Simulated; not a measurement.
# Cs2Zr2Cu2Se6, r2SCAN: a self-consistent calculation at fixed positions

Program: an electronic-structure code (development build), plane waves with its own PAW datasets. The cell is strained, with displaced atoms. It was generated, and needn't be a real material.

## Input

Lengths are in Å, energies in eV and positions fractional. Keys for the starting density, mixing and convergence are left out.

```yaml
crystal:
  lattice:
    - [3.951813, -0.053591, -0.018674]
    - [2.08466, -8.064847, 0.08348]
    - [0.048874, 0.119705, -10.144361]
  atoms:
    - { symbol: Cs, position: [0.703858, 0.493284, 0.749876] }
    - { symbol: Cs, position: [0.264094, 0.493646, 0.264725] }
    - { symbol: Zr, position: [0.922847, 0.014765, 0.990046] }
    - { symbol: Zr, position: [0.981409, 0.012628, 0.524914] }
    - { symbol: Cu, position: [0.461081, 0.077244, 0.743928] }
    - { symbol: Cu, position: [0.528184, 0.948464, 0.245532] }
    - { symbol: Se, position: [0.424857, 0.227279, 0.928803] }
    - { symbol: Se, position: [0.587217, 0.769269, 0.440585] }
    - { symbol: Se, position: [0.682608, 0.753558, 0.03473] }
    - { symbol: Se, position: [0.381581, 0.225234, 0.549714] }
    - { symbol: Se, position: [0.032523, 0.912547, 0.767226] }
    - { symbol: Se, position: [0.910153, 0.157392, 0.240303] }
kpoints:
  mp_grid: { grid: [5, 3, 2], shift: [0.0, 0.5, 0.5] }
magnetization:
  spin_polarized: false
scf:
  occupations: { method: gaussian, width: 0.0561 }
  lower_state_search: "off"
hamiltonian:
  pseudopotentials: { kind: paw }
  xc: r2scan
basis:
  ecutwfc: 500
```

## Result

- Free energy: -65906.9093 eV per cell, -5492.2424 eV per atom (its zero depends on the PAW datasets)
- Energy extrapolated to zero smearing: -65906.9093 eV per cell
- Valence electrons: 176
- k-points at the start of the run: 15
- Spin: not polarised

Electrons near each atom are the smooth valence density's integral over a sphere (radii in Å: Cs 1.40, Zr 1.40, Cu 1.40, Se 1.40). The spheres may overlap, only waves up to 11 Å⁻¹ are summed, and the values aren't ionic charges.

| Atom | Electrons |
|---|---|
| Cs 1 | 6.69 |
| Cs 2 | 6.71 |
| Zr 3 | 10.12 |
| Zr 4 | 9.86 |
| Cu 5 | 19.05 |
| Cu 6 | 18.39 |
| Se 7 | 15.39 |
| Se 8 | 15.08 |
| Se 9 | 15.05 |
| Se 10 | 15.26 |
| Se 11 | 15.41 |
| Se 12 | 15.12 |

Long-wave Fourier components of the smooth valence density, as its integral over the cell times exp(-iG·r), in electrons:

| h k l | d, Å | Re | Im |
|---|---|---|---|
| 0 0 1 | 10.142 | 1.76 | 4.69 |
| 0 1 0 | 8.034 | 67.2 | -9.56 |
| 0 1 -1 | 6.371 | -12.7 | -4.35 |
| 0 1 1 | 6.227 | 14.3 | 8.03 |
| 0 0 2 | 5.071 | -13.1 | 4.70 |
| 0 1 -2 | 4.335 | -14.5 | 10.3 |
| 0 1 2 | 4.243 | -22.5 | 6.95 |
| 0 2 0 | 4.017 | -2.61 | -9.73 |
| 1 1 0 | 3.861 | -28.6 | 7.31 |
| 1 0 0 | 3.812 | -32.4 | 11.1 |
| 0 2 -1 | 3.765 | -4.82 | -7.44 |
| 0 2 1 | 3.705 | 4.02 | 5.91 |
| 1 1 1 | 3.613 | -18.1 | 10.6 |
| 1 1 -1 | 3.603 | 19.0 | 5.63 |

This state isn't known to be the ground state.
